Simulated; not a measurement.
# CaSb2Mg2, r2SCAN: a self-consistent calculation at fixed positions

Program: an electronic-structure code (development build), plane waves with its own PAW datasets. The cell is a crystal's, with a point defect. It was generated, and needn't be a real material.

## Input

Lengths are in Å, energies in eV and positions fractional. Keys for the starting density, mixing and convergence are left out.

```yaml
crystal:
  lattice:
    - [4.796157, 0.001196, 0.055957]
    - [-2.397043, 4.127601, -0.045088]
    - [0.09102, -0.032135, 7.662485]
  atoms:
    - { symbol: Ca, position: [0.985351, 0.001314, 0.004115] }
    - { symbol: Sb, position: [0.326035, 0.643459, 0.634974] }
    - { symbol: Mg, position: [0.624875, 0.33111, 0.363481] }
    - { symbol: Mg, position: [0.319577, 0.636159, 0.25646] }
    - { symbol: Sb, position: [0.656602, 0.31881, 0.717569] }
kpoints:
  mp_grid: { grid: [4, 4, 3], shift: [0.0, 0.5, 0.0] }
magnetization:
  spin_polarized: false
scf:
  occupations: { method: fermi_dirac }
  lower_state_search: "off"
hamiltonian:
  pseudopotentials: { kind: paw }
  xc: r2scan
basis:
  ecutwfc: 500
```

## Result

- Free energy: -18672.1723 eV per cell, -3734.4345 eV per atom (its zero depends on the PAW datasets)
- Energy extrapolated to zero smearing: -18672.1254 eV per cell
- Valence electrons: 60
- k-points at the start of the run: 24
- Spin: not polarised

Electrons near each atom are the smooth valence density's integral over a sphere (radii in Å: Ca 1.40, Sb 1.40, Mg 1.40). The spheres may overlap, only waves up to 11 Å⁻¹ are summed, and the values aren't ionic charges.

| Atom | Electrons |
|---|---|
| Ca 1 | 8.29 |
| Sb 2 | 13.16 |
| Mg 3 | 8.91 |
| Mg 4 | 8.97 |
| Sb 5 | 13.25 |

Long-wave Fourier components of the smooth valence density, as the integral over the cell of the density times exp(-iG·r), in electrons:

| h k l | d, Å | Re | Im |
|---|---|---|---|
| 0 0 1 | 7.661 | -9.38 | 6.95 |
| 1 0 0 | 4.148 | -13.5 | -1.57 |
| 1 -1 0 | 4.145 | -8.93 | 0.95 |
| 0 1 0 | 4.128 | -13.8 | -2.40 |
| 0 0 2 | 3.830 | -13.4 | -6.72 |
| 1 -1 1 | 3.684 | 14.8 | -3.31 |
| 1 0 1 | 3.672 | 9.88 | -0.35 |
| 0 1 -1 | 3.647 | 10.2 | 1.94 |
| 1 0 -1 | 3.623 | 18.6 | 3.58 |
| 0 1 1 | 3.621 | 17.8 | -0.66 |
| 1 -1 -1 | 3.609 | 8.58 | 4.69 |
| 1 -1 2 | 2.848 | 23.7 | 3.76 |
| 1 0 2 | 2.837 | 4.73 | 0.88 |
| 0 1 -2 | 2.820 | 5.13 | -0.80 |

This state isn't known to be the ground state.
